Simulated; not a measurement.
# Sn4Sr2Ag4, a composed functional: a self-consistent calculation at fixed positions

Program: an electronic-structure code (development build), plane waves with its own PAW datasets. The cell is a known structure type with other elements put in, at an estimated volume. It was generated, and needn't be a real material.

## Input

Lengths are in Å, energies in eV and positions fractional. Keys for the starting density, mixing and convergence are left out.

```yaml
crystal:
  lattice:
    - [2.092452, 3.624231, 0.0]
    - [-2.092452, 3.624231, 0.0]
    - [0.0, 0.0, 17.950028]
  atoms:
    - { symbol: Sn, position: [0.33333, 0.33334, 0.1736] }
    - { symbol: Sn, position: [0.66667, 0.66666, 0.6736] }
    - { symbol: Sn, position: [0.33333, 0.33334, 0.3264] }
    - { symbol: Sn, position: [0.66667, 0.66666, 0.8264] }
    - { symbol: Sr, position: [0.0, 0.0, 0.0] }
    - { symbol: Sr, position: [0.0, 0.0, 0.5] }
    - { symbol: Ag, position: [0.33333, 0.33334, 0.60916] }
    - { symbol: Ag, position: [0.66667, 0.66666, 0.10916] }
    - { symbol: Ag, position: [0.33333, 0.33334, 0.89084] }
    - { symbol: Ag, position: [0.66667, 0.66666, 0.39084] }
kpoints:
  mp_grid: { grid: [3, 3, 1], shift: [0, 0, 0] }
magnetization:
  spin_polarized: false
scf:
  occupations: { method: fermi_dirac }
hamiltonian:
  pseudopotentials: { kind: paw }
  xc: { exchange: pbesol, correlation: pbesol, exx: { coeff: 0.357 } }
basis:
  ecutwfc: 420
```

## Result

The hybrid ran on the mesh above. Its free energy and density were then corrected to a 5×5×1 mesh, by adding the change that a PBEsol run showed between the two meshes.

- Free energy: -61184.4830 eV per cell, -6118.4483 eV per atom (its zero depends on the PAW datasets)
- Valence electrons: 152
- k-points at the start of the run: 3
- Spin: not polarised

Electrons near each atom are the smooth valence density's integral over a sphere (radii in Å: Sn 1.40, Sr 1.40, Ag 1.40). The spheres may overlap, only waves up to 11 Å⁻¹ are summed, and the values aren't ionic charges.

| Atom | Electrons |
|---|---|
| Sn 1 | 12.27 |
| Sn 2 | 12.27 |
| Sn 3 | 12.27 |
| Sn 4 | 12.27 |
| Sr 5 | 8.07 |
| Sr 6 | 8.07 |
| Ag 7 | 18.27 |
| Ag 8 | 18.27 |
| Ag 9 | 18.27 |
| Ag 10 | 18.27 |

Long-wave Fourier components of the smooth valence density, as its integral over the cell times exp(-iG·r), in electrons:

| h k l | d, Å | Re | Im |
|---|---|---|---|
| 0 0 2 | 8.975 | 2.29 | 0.00 |
| 0 0 4 | 4.487 | -59.0 | 0.00 |
| 1 0 0 | 3.624 | -36.0 | 0.00 |
| 1 1 0 | 3.624 | -36.0 | 0.00 |
| 0 1 0 | 3.624 | -36.0 | 0.00 |
| 1 0 1 | 3.553 | 2.42 | 0.00 |
| 1 0 -1 | 3.553 | -2.42 | 0.00 |
| 0 1 1 | 3.553 | 2.42 | 0.00 |
| 0 1 -1 | 3.553 | -2.42 | 0.00 |
| 1 1 1 | 3.553 | -2.42 | 0.00 |
| 1 1 -1 | 3.553 | 2.42 | 0.00 |
| 1 0 2 | 3.361 | 15.1 | 0.00 |
| 1 0 -2 | 3.361 | 15.1 | 0.00 |
| 1 1 2 | 3.361 | 15.1 | 0.00 |

This state isn't known to be the ground state.
